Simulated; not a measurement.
# GeAuSc, a composed functional: a self-consistent calculation at fixed positions

Program: an electronic-structure code (development build), plane waves with its own PAW datasets. The cell is a known structure type with other elements put in, then strained and with its atoms displaced. It was generated, and needn't be a real material.

## Input

Lengths are in Å, energies in eV and positions fractional. Keys for the starting density, mixing and convergence are left out.

```yaml
crystal:
  lattice:
    - [0.03004, 3.099505, 3.162308]
    - [3.103727, 0.088059, 3.104289]
    - [3.155048, 3.092807, 0.036738]
  atoms:
    - { symbol: Ge, position: [0.033786, 0.962229, 0.017131] }
    - { symbol: Au, position: [0.845548, 0.640003, 0.768928] }
    - { symbol: Sc, position: [0.560786, 0.512218, 0.523595] }
kpoints:
  mp_grid: { grid: [5, 5, 5], shift: [0.0, 0.0, 0.5] }
magnetization:
  spin_polarized: false
scf:
  occupations: { method: fermi_dirac }
  lower_state_search: "off"
hamiltonian:
  pseudopotentials: { kind: paw }
  xc: { exchange: r2scan, correlation: pbe }
basis:
  ecutwfc: 500
```

## Result

- Free energy: -19605.8880 eV per cell, -6535.2960 eV per atom (its zero depends on the PAW datasets)
- Energy extrapolated to zero smearing: -19605.8842 eV per cell
- Valence electrons: 44
- k-points at the start of the run: 63
- Spin: not polarised

Electrons near each atom are the smooth valence density's integral over a sphere (radii in Å: Ge 1.40, Au 1.40, Sc 1.40). The spheres may overlap, only waves up to 11 Å⁻¹ are summed, and the values aren't ionic charges.

| Atom | Electrons |
|---|---|
| Ge 1 | 13.17 |
| Au 2 | 18.23 |
| Sc 3 | 9.67 |

Long-wave Fourier components of the smooth valence density, as the integral over the cell of the density times exp(-iG·r), in electrons:

| h k l | d, Å | Re | Im |
|---|---|---|---|
| 1 1 1 | 3.632 | 4.40 | -10.3 |
| 1 0 0 | 3.584 | 11.3 | 11.5 |
| 0 0 1 | 3.574 | 5.06 | 13.2 |
| 0 1 0 | 3.495 | -5.31 | 13.2 |
| 1 1 0 | 3.114 | 3.65 | -3.73 |
| 0 1 1 | 3.114 | 5.97 | -6.72 |
| 1 0 1 | 3.050 | 5.85 | 1.52 |
| 2 1 1 | 2.213 | 16.6 | -10.9 |
| 1 0 -1 | 2.210 | 19.5 | -5.69 |
| 1 1 2 | 2.208 | 19.1 | -5.80 |
| 1 2 1 | 2.193 | 17.6 | 3.33 |
| 1 -1 0 | 2.151 | 13.4 | -12.3 |
| 0 1 -1 | 2.146 | 17.1 | 8.62 |
| 2 2 1 | 1.891 | 4.64 | 9.17 |

This state isn't known to be the ground state.
